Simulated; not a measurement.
# Sm2K2Te8, revPBE: a self-consistent calculation at fixed positions

Program: an electronic-structure code (development build), plane waves with its own PAW datasets. The cell is a known structure type with other elements put in, at an estimated volume. It was generated, and needn't be a real material.

## Input

Lengths are in Å, energies in eV and positions fractional. Keys for the starting density, mixing and convergence are left out.

```yaml
crystal:
  lattice:
    - [6.92136692, 0.0, 0.0]
    - [0.0, 6.92136692, 0.0]
    - [0.0, 0.0, 8.75306397]
  atoms:
    - { symbol: Sm, position: [0.25, 0.25, 0.5] }
    - { symbol: Sm, position: [0.75, 0.75, 0.5] }
    - { symbol: K, position: [0.25, 0.25, 0.0] }
    - { symbol: K, position: [0.75, 0.75, 0.0] }
    - { symbol: Te, position: [0.60778, 0.10778, 0.28475] }
    - { symbol: Te, position: [0.39222, 0.60778, 0.28475] }
    - { symbol: Te, position: [0.89222, 0.39222, 0.28475] }
    - { symbol: Te, position: [0.10778, 0.89222, 0.28475] }
    - { symbol: Te, position: [0.60778, 0.39222, 0.71525] }
    - { symbol: Te, position: [0.39222, 0.89222, 0.71525] }
    - { symbol: Te, position: [0.89222, 0.10778, 0.71525] }
    - { symbol: Te, position: [0.10778, 0.60778, 0.71525] }
kpoints:
  mp_grid: { grid: [3, 3, 2], shift: [0.0, 0.0, 0.5] }
magnetization:
  spin_polarized: false
scf:
  occupations: { method: fermi_dirac }
  lower_state_search: "off"
hamiltonian:
  pseudopotentials: { kind: paw }
  xc: revpbe
basis:
  ecutwfc: 420
```

## Result

- Free energy: -75477.9793 eV per cell, -6289.8316 eV per atom (its zero depends on the PAW datasets)
- Energy extrapolated to zero smearing: -75477.1426 eV per cell
- Valence electrons: 178
- k-points at the start of the run: 3
- Spin: not polarised

Electrons near each atom are the smooth valence density's integral over a sphere (radii in Å: Sm 1.40, K 1.40, Te 1.40). The spheres may overlap, only waves up to 11 Å⁻¹ are summed, and the values aren't ionic charges.

| Atom | Electrons |
|---|---|
| Sm 1 | 13.62 |
| Sm 2 | 13.62 |
| K 3 | 7.82 |
| K 4 | 7.82 |
| Te 5 | 14.11 |
| Te 6 | 14.11 |
| Te 7 | 14.11 |
| Te 8 | 14.11 |
| Te 9 | 14.11 |
| Te 10 | 14.11 |
| Te 11 | 14.11 |
| Te 12 | 14.11 |

Long-wave Fourier components of the smooth valence density, as its integral over the cell times exp(-iG·r), in electrons:

| h k l | d, Å | Re | Im |
|---|---|---|---|
| 0 0 1 | 8.753 | -38.6 | 0.00 |
| 1 1 0 | 4.894 | 2.02 | 0.00 |
| 1 -1 0 | 4.894 | -2.02 | 0.00 |
| 0 0 2 | 4.377 | -51.8 | 0.00 |
| 1 1 1 | 4.272 | 1.60 | 0.00 |
| 1 1 -1 | 4.272 | 1.60 | 0.00 |
| 1 -1 1 | 4.272 | -1.60 | 0.00 |
| 1 -1 -1 | 4.272 | -1.60 | 0.00 |
| 0 2 0 | 3.461 | -12.6 | 0.00 |
| 2 0 0 | 3.461 | -12.6 | 0.00 |
| 1 1 2 | 3.262 | -57.8 | 0.00 |
| 1 1 -2 | 3.262 | -57.8 | 0.00 |
| 1 -1 2 | 3.262 | 57.8 | 0.00 |
| 1 -1 -2 | 3.262 | 57.8 | 0.00 |

This state isn't known to be the ground state.
